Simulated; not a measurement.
# K4F10Sb2, r2SCAN: a self-consistent calculation at fixed positions

Program: an electronic-structure code (development build), plane waves with its own PAW datasets. The cell is strained, with displaced atoms. It was generated, and needn't be a real material.

## Input

Lengths are in Å, energies in eV and positions fractional. Keys for the starting density, mixing and convergence are left out.

```yaml
crystal:
  lattice:
    - [6.172982, 0.005447, 0.136528]
    - [3.080536, -6.794831, -0.035511]
    - [-0.14189, -0.098645, -6.781632]
  atoms:
    - { symbol: K, position: [0.7398, 0.507878, 0.76678] }
    - { symbol: K, position: [0.257315, 0.476283, 0.248889] }
    - { symbol: F, position: [0.361124, 0.73975, 0.974097] }
    - { symbol: F, position: [0.636763, 0.236184, 0.459594] }
    - { symbol: F, position: [0.135314, 0.240624, 0.02109] }
    - { symbol: F, position: [0.879256, 0.766912, 0.518055] }
    - { symbol: F, position: [0.631788, 0.223985, 0.047435] }
    - { symbol: F, position: [0.334008, 0.761694, 0.530027] }
    - { symbol: F, position: [0.881922, 0.749451, 0.969231] }
    - { symbol: F, position: [0.117784, 0.234036, 0.466031] }
    - { symbol: F, position: [0.2456, 0.529258, 0.749422] }
    - { symbol: F, position: [0.764625, 0.458515, 0.270315] }
    - { symbol: K, position: [0.562143, 0.854576, 0.260733] }
    - { symbol: K, position: [0.432135, 0.143813, 0.736964] }
    - { symbol: Sb, position: [0.097189, 0.820847, 0.747752] }
    - { symbol: Sb, position: [0.906078, 0.179208, 0.263298] }
kpoints:
  mp_grid: { grid: [3, 3, 3], shift: [0.5, 0.0, 0.5] }
magnetization:
  spin_polarized: false
scf:
  occupations: { method: methfessel_paxton, width: 0.1695 }
  lower_state_search: "off"
hamiltonian:
  pseudopotentials: { kind: paw }
  xc: r2scan
basis:
  ecutwfc: 500
```

## Result

- Free energy: -27281.2512 eV per cell, -1705.0782 eV per atom (its zero depends on the PAW datasets)
- Energy extrapolated to zero smearing: -27281.2512 eV per cell
- Valence electrons: 136
- k-points at the start of the run: 14
- Spin: not polarised

Electrons near each atom are the smooth valence density's integral over a sphere (radii in Å: K 1.40, F 0.96, Sb 1.40). The spheres may overlap, only waves up to 11 Å⁻¹ are summed, and the values aren't ionic charges.

| Atom | Electrons |
|---|---|
| K 1 | 7.81 |
| K 2 | 7.82 |
| F 3 | 6.74 |
| F 4 | 6.74 |
| F 5 | 6.69 |
| F 6 | 6.72 |
| F 7 | 6.73 |
| F 8 | 6.74 |
| F 9 | 6.70 |
| F 10 | 6.76 |
| F 11 | 6.76 |
| F 12 | 6.79 |
| K 13 | 7.85 |
| K 14 | 7.86 |
| Sb 15 | 13.11 |
| Sb 16 | 13.27 |

Long-wave Fourier components of the smooth valence density, as the integral over the cell of the density times exp(-iG·r), in electrons:

| h k l | d, Å | Re | Im |
|---|---|---|---|
| 0 1 0 | 6.795 | -4.31 | -1.14 |
| 0 0 1 | 6.774 | -2.33 | -1.57 |
| 1 0 0 | 5.619 | 9.50 | -1.84 |
| 1 1 0 | 5.615 | 12.2 | 2.00 |
| 0 1 1 | 4.871 | -26.5 | 0.30 |
| 0 1 -1 | 4.728 | 21.5 | 1.67 |
| 1 0 -1 | 4.439 | -20.2 | -1.21 |
| 1 1 -1 | 4.381 | 13.9 | 0.40 |
| 1 1 1 | 4.267 | -17.8 | 1.14 |
| 1 0 1 | 4.220 | 16.9 | -0.40 |
| 1 -1 0 | 3.653 | -8.90 | -0.49 |
| 1 2 0 | 3.650 | -8.25 | 2.87 |
| 0 2 0 | 3.398 | -38.9 | -1.59 |
| 0 0 2 | 3.387 | -9.28 | 4.72 |

This state isn't known to be the ground state.
